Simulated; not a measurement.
# Sb4Os2, a composed functional: a self-consistent calculation at fixed positions

Program: an electronic-structure code (development build), plane waves with its own PAW datasets. The cell is strained, with displaced atoms. It was generated, and needn't be a real material.

## Input

Lengths are in Å, energies in eV and positions fractional. Keys for the starting density, mixing and convergence are left out.

```yaml
crystal:
  lattice:
    - [5.965646, -0.088389, 0.002167]
    - [-0.099467, 6.747159, 0.074096]
    - [0.001172, 0.035595, 3.244649]
  atoms:
    - { symbol: Sb, position: [0.132862, 0.390414, 0.053044] }
    - { symbol: Sb, position: [0.843771, 0.654125, 0.975708] }
    - { symbol: Sb, position: [0.691337, 0.1758, 0.515046] }
    - { symbol: Sb, position: [0.323442, 0.843846, 0.500501] }
    - { symbol: Os, position: [0.063714, 0.960321, 0.986945], spin: 2.0 }
    - { symbol: Os, position: [0.460271, 0.508506, 0.499246], spin: 2.0 }
kpoints:
  mp_grid: { grid: [2, 2, 3], shift: [0, 0, 0] }
magnetization:
  spin_polarized: true
scf:
  occupations: { method: cold, width: 0.0793 }
hamiltonian:
  pseudopotentials: { kind: paw }
  xc: { exchange: pbesol, correlation: pbesol, exx: { coeff: 0.056 } }
basis:
  ecutwfc: 420
```

## Result

The hybrid ran on the mesh above. Its free energy and density were then corrected to a 3×3×6 mesh, by adding the change that a PBEsol run showed between the two meshes.

- Free energy: -48169.3222 eV per cell, -8028.2204 eV per atom (its zero depends on the PAW datasets)
- Valence electrons: 92
- k-points at the start of the run: 8
- Spin: collinear
- Total spin moment of the cell: about 0.0 μB

Electrons near each atom are the smooth valence density's integral over a sphere (radii in Å: Sb 1.40, Os 1.40). The spheres may overlap, only waves up to 11 Å⁻¹ are summed, and the values aren't ionic charges. The spin moments are the program's own, from other spheres that don't overlap.

| Atom | Electrons | Spin moment, μB |
|---|---|---|
| Sb 1 | 13.37 | 0.00 |
| Sb 2 | 13.38 | 0.00 |
| Sb 3 | 13.04 | 0.00 |
| Sb 4 | 13.69 | 0.00 |
| Os 5 | 15.17 | 0.01 |
| Os 6 | 14.97 | 0.02 |

Long-wave Fourier components of the smooth valence density, as its integral over the cell times exp(-iG·r), in electrons:

| h k l | d, Å | Re | Im |
|---|---|---|---|
| 0 1 0 | 6.744 | -4.78 | 5.95 |
| 1 0 0 | 5.964 | 4.68 | -7.23 |
| 1 -1 0 | 4.534 | 2.47 | -3.37 |
| 1 1 0 | 4.403 | 14.7 | 0.64 |
| 0 2 0 | 3.372 | 7.88 | 5.54 |
| 0 0 1 | 3.244 | -0.58 | 0.02 |
| 2 0 0 | 2.982 | -1.94 | -1.68 |
| 1 -2 0 | 2.973 | -27.1 | -16.1 |
| 0 1 1 | 2.949 | -4.80 | 6.74 |
| 1 2 0 | 2.899 | 29.1 | -5.68 |
| 0 1 -1 | 2.899 | -0.13 | 1.50 |
| 1 0 1 | 2.851 | 29.7 | -1.23 |
| 1 0 -1 | 2.848 | 36.8 | 0.25 |
| 2 -1 0 | 2.757 | 15.8 | -7.67 |

This state isn't known to be the ground state.
